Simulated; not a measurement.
# Nb2Al2B2, a composed functional: a self-consistent calculation at fixed positions

Program: an electronic-structure code (development build), plane waves with its own PAW datasets. The cell is a known structure type with other elements put in, at an estimated volume. It was generated, and needn't be a real material.

## Input

Lengths are in Å, energies in eV and positions fractional. Keys for the starting density, mixing and convergence are left out.

```yaml
crystal:
  lattice:
    - [3.23722465, 0.0, 0.0]
    - [1.61861233, -7.04741455, 0.0]
    - [0.0, 0.0, -3.12636152]
  atoms:
    - { symbol: Nb, position: [0.0891, 0.8218, 0.75] }
    - { symbol: Nb, position: [0.9109, 0.1782, 0.25] }
    - { symbol: Al, position: [0.304, 0.392, 0.75] }
    - { symbol: Al, position: [0.696, 0.608, 0.25] }
    - { symbol: B, position: [0.465, 0.07, 0.75] }
    - { symbol: B, position: [0.535, 0.93, 0.25] }
kpoints:
  mp_grid: { grid: [6, 3, 6], shift: [0.0, 0.0, 0.0] }
magnetization:
  spin_polarized: false
scf:
  occupations: { method: gaussian, width: 0.2043 }
  lower_state_search: "off"
hamiltonian:
  pseudopotentials: { kind: paw }
  xc: { exchange: b88, correlation: lyp }
basis:
  ecutwfc: 420
```

## Result

- Free energy: -10525.8416 eV per cell, -1754.3069 eV per atom (its zero depends on the PAW datasets)
- Energy extrapolated to zero smearing: -10525.8156 eV per cell
- Valence electrons: 38
- k-points at the start of the run: 40
- Spin: not polarised

Electrons near each atom are the smooth valence density's integral over a sphere (radii in Å: Nb 1.40, Al 1.40, B 1.15). The spheres may overlap, only waves up to 11 Å⁻¹ are summed, and the values aren't ionic charges.

| Atom | Electrons |
|---|---|
| Nb 1 | 11.79 |
| Nb 2 | 11.79 |
| Al 3 | 2.54 |
| Al 4 | 2.54 |
| B 5 | 3.32 |
| B 6 | 3.32 |

Long-wave Fourier components of the smooth valence density, as its integral over the cell times exp(-iG·r), in electrons:

| h k l | d, Å | Re | Im |
|---|---|---|---|
| 0 1 0 | 7.047 | 11.1 | 0.00 |
| 0 2 0 | 3.524 | -7.36 | 0.00 |
| 1 0 0 | 3.155 | 8.83 | 0.00 |
| 1 1 0 | 3.155 | 8.83 | 0.00 |
| 0 1 1 | 2.858 | -9.90 | 0.00 |
| 0 1 -1 | 2.858 | 9.90 | 0.00 |
| 1 -1 0 | 2.666 | -2.66 | 0.00 |
| 1 2 0 | 2.666 | -2.66 | 0.00 |
| 0 3 0 | 2.349 | -9.08 | 0.00 |
| 0 2 1 | 2.339 | -6.31 | 0.00 |
| 0 2 -1 | 2.339 | 6.31 | 0.00 |
| 1 0 1 | 2.221 | 5.07 | 0.00 |
| 1 0 -1 | 2.221 | -5.07 | 0.00 |
| 1 1 1 | 2.221 | -5.07 | 0.00 |

This state isn't known to be the ground state.
